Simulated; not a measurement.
# Er2Se4Sr, PBE: a self-consistent calculation at fixed positions

Program: an electronic-structure code (development build), plane waves with its own PAW datasets. The cell is a crystal's, with a point defect. It was generated, and needn't be a real material.

## Input

Lengths are in Å, energies in eV and positions fractional. Keys for the starting density, mixing and convergence are left out.

```yaml
crystal:
  lattice:
    - [6.420791, 3.708244, 0.000746]
    - [-2.140663, 3.708936, 0.001064]
    - [-2.140729, 1.238335, 7.187563]
  atoms:
    - { symbol: Er, position: [0.971006, 0.962557, 0.982513] }
    - { symbol: Er, position: [0.519745, 0.467913, 0.011462] }
    - { symbol: Se, position: [0.11888, 0.567888, 0.781874] }
    - { symbol: Se, position: [0.591863, 0.142888, 0.807238] }
    - { symbol: Se, position: [0.376498, 0.908607, 0.244024] }
    - { symbol: Se, position: [0.86606, 0.332651, 0.234064] }
    - { symbol: Sr, position: [0.724761, 0.794035, 0.53947] }
kpoints:
  mp_grid: { grid: [3, 5, 3], shift: [0.0, 0.0, 0.5] }
magnetization:
  spin_polarized: false
scf:
  occupations: { method: fermi_dirac }
  lower_state_search: "off"
hamiltonian:
  pseudopotentials: { kind: paw }
  xc: pbe
basis:
  ecutwfc: 420
```

## Result

- Free energy: -49603.4961 eV per cell, -7086.2137 eV per atom (its zero depends on the PAW datasets)
- Energy extrapolated to zero smearing: -49602.8996 eV per cell
- Valence electrons: 118
- k-points at the start of the run: 23
- Spin: not polarised

Electrons near each atom are the smooth valence density's integral over a sphere (radii in Å: Er 1.40, Se 1.40, Sr 1.40). The spheres may overlap, only waves up to 11 Å⁻¹ are summed, and the values aren't ionic charges.

| Atom | Electrons |
|---|---|
| Er 1 | 19.85 |
| Er 2 | 20.01 |
| Se 3 | 14.97 |
| Se 4 | 15.21 |
| Se 5 | 14.91 |
| Se 6 | 15.02 |
| Sr 7 | 8.01 |

Long-wave Fourier components of the smooth valence density, as its integral over the cell times exp(-iG·r), in electrons:

| h k l | d, Å | Re | Im |
|---|---|---|---|
| 1 0 0 | 7.308 | -3.75 | 12.9 |
| 0 0 1 | 7.187 | 42.0 | 1.57 |
| 1 0 -1 | 5.622 | -1.47 | -2.79 |
| 1 0 1 | 4.739 | 0.17 | 3.35 |
| 0 1 1 | 4.105 | -3.69 | -13.6 |
| 0 1 0 | 4.104 | 2.27 | -2.55 |
| 1 1 0 | 3.655 | 20.5 | 8.46 |
| 1 -1 -1 | 3.654 | 19.1 | -12.3 |
| 2 0 0 | 3.654 | 30.2 | 0.92 |
| 0 0 2 | 3.594 | -7.83 | 8.01 |
| 1 1 1 | 3.508 | -11.3 | 4.18 |
| 1 -1 0 | 3.506 | -10.5 | -3.55 |
| 2 0 -1 | 3.506 | -8.47 | -7.04 |
| 1 0 -2 | 3.465 | -3.12 | 9.45 |

This state isn't known to be the ground state.
